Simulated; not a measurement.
# CeAu3B, PBEsol: a self-consistent calculation at fixed positions

Program: an electronic-structure code (development build), plane waves with its own PAW datasets. The cell is a known structure type with other elements put in, then strained and with its atoms displaced. It was generated, and needn't be a real material.

## Input

Lengths are in Å, energies in eV and positions fractional. Keys for the starting density, mixing and convergence are left out.

```yaml
crystal:
  lattice:
    - [4.379623, -0.007784, -0.000828]
    - [-0.007784, 4.379954, -0.004981]
    - [-0.000828, -0.004981, 4.364606]
  atoms:
    - { symbol: Ce, position: [0.968314, 0.973514, 0.018887] }
    - { symbol: Au, position: [0.010126, 0.478002, 0.526307] }
    - { symbol: Au, position: [0.504099, 0.974367, 0.513624] }
    - { symbol: Au, position: [0.48004, 0.497318, 0.011789] }
    - { symbol: B, position: [0.516745, 0.48134, 0.515326] }
kpoints:
  mp_grid: { grid: [4, 4, 4], shift: [0.0, 0.0, 0.5] }
magnetization:
  spin_polarized: false
scf:
  occupations: { method: fermi_dirac }
  lower_state_search: "off"
hamiltonian:
  pseudopotentials: { kind: paw }
  xc: pbesol
basis:
  ecutwfc: 420
```

## Result

- Free energy: -45659.2617 eV per cell, -9131.8523 eV per atom (its zero depends on the PAW datasets)
- Energy extrapolated to zero smearing: -45659.1149 eV per cell
- Valence electrons: 72
- k-points at the start of the run: 32
- Spin: not polarised

Electrons near each atom are the smooth valence density's integral over a sphere (radii in Å: Ce 1.40, Au 1.40, B 1.15). The spheres may overlap, only waves up to 11 Å⁻¹ are summed, and the values aren't ionic charges.

| Atom | Electrons |
|---|---|
| Ce 1 | 9.40 |
| Au 2 | 18.11 |
| Au 3 | 18.12 |
| Au 4 | 18.12 |
| B 5 | 3.16 |

Long-wave Fourier components of the smooth valence density, as its integral over the cell times exp(-iG·r), in electrons:

| h k l | d, Å | Re | Im |
|---|---|---|---|
| 0 1 0 | 4.380 | -9.79 | 1.07 |
| 1 0 0 | 4.380 | -9.69 | -0.72 |
| 0 0 1 | 4.365 | -9.46 | 1.95 |
| 1 -1 0 | 3.103 | -5.47 | 5.81 |
| 0 1 -1 | 3.095 | -6.18 | 1.23 |
| 1 0 -1 | 3.092 | -5.78 | -1.42 |
| 1 1 0 | 3.091 | -6.12 | 0.93 |
| 1 0 1 | 3.091 | -5.61 | 0.87 |
| 0 1 1 | 3.088 | -5.77 | -0.27 |
| 1 -1 1 | 2.530 | 30.7 | -5.79 |
| 1 -1 -1 | 2.527 | 31.4 | 1.04 |
| 1 1 -1 | 2.525 | 30.5 | 7.96 |
| 1 1 1 | 2.521 | 31.4 | 1.14 |
| 0 2 0 | 2.190 | 26.2 | 5.90 |

This state isn't known to be the ground state.
